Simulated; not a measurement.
# CuF2Mo, RPBE: a self-consistent calculation at fixed positions

Program: an electronic-structure code (development build), plane waves with its own PAW datasets. The cell is a known structure type with other elements put in, at an estimated volume. It was generated, and needn't be a real material.

## Input

Lengths are in Å, energies in eV and positions fractional. Keys for the starting density, mixing and convergence are left out.

```yaml
crystal:
  lattice:
    - [3.19131387, 0.0, 0.0]
    - [-1.59565744, 2.76375975, 0.0]
    - [0.0, -1.84250215, 6.11774102]
  atoms:
    - { symbol: Cu, position: [0.0, 0.0, 0.0] }
    - { symbol: F, position: [0.10792, 0.21584, 0.32376] }
    - { symbol: F, position: [0.89208, 0.78416, 0.67624] }
    - { symbol: Mo, position: [0.5, 0.0, 0.5] }
kpoints:
  mp_grid: { grid: [7, 7, 3], shift: [0.0, 0.0, 0.0] }
magnetization:
  spin_polarized: false
scf:
  occupations: { method: tetrahedron }
  lower_state_search: "off"
hamiltonian:
  pseudopotentials: { kind: paw }
  xc: rpbe
basis:
  ecutwfc: 420
```

## Result

- Free energy: -13209.0539 eV per cell, -3302.2635 eV per atom (its zero depends on the PAW datasets)
- Valence electrons: 47
- k-points at the start of the run: 44
- Spin: not polarised

Electrons near each atom are the smooth valence density's integral over a sphere (radii in Å: Cu 1.40, F 0.96, Mo 1.40). The spheres may overlap, only waves up to 11 Å⁻¹ are summed, and the values aren't ionic charges.

| Atom | Electrons |
|---|---|
| Cu 1 | 18.43 |
| F 2 | 6.81 |
| F 3 | 6.81 |
| Mo 4 | 12.72 |

Long-wave Fourier components of the smooth valence density, as its integral over the cell times exp(-iG·r), in electrons:

| h k l | d, Å | Re | Im |
|---|---|---|---|
| 0 0 2 | 3.059 | 16.1 | 0.00 |
| 0 1 -1 | 2.733 | 14.8 | 0.00 |
| 1 0 0 | 2.733 | 14.8 | 0.00 |
| 1 -1 0 | 2.733 | 14.8 | 0.00 |
| 0 1 0 | 2.646 | 22.6 | 0.00 |
| 1 0 -1 | 2.646 | 22.6 | 0.00 |
| 1 -1 1 | 2.646 | 22.6 | 0.00 |
| 0 1 -2 | 2.367 | 10.3 | 0.00 |
| 1 0 1 | 2.367 | 10.3 | 0.00 |
| 1 -1 -1 | 2.367 | 10.3 | 0.00 |
| 0 1 1 | 2.208 | -1.35 | 0.00 |
| 1 0 -2 | 2.208 | -1.35 | 0.00 |
| 1 -1 2 | 2.208 | -1.35 | 0.00 |
| 0 0 3 | 2.039 | 15.0 | 0.00 |

This state isn't known to be the ground state.
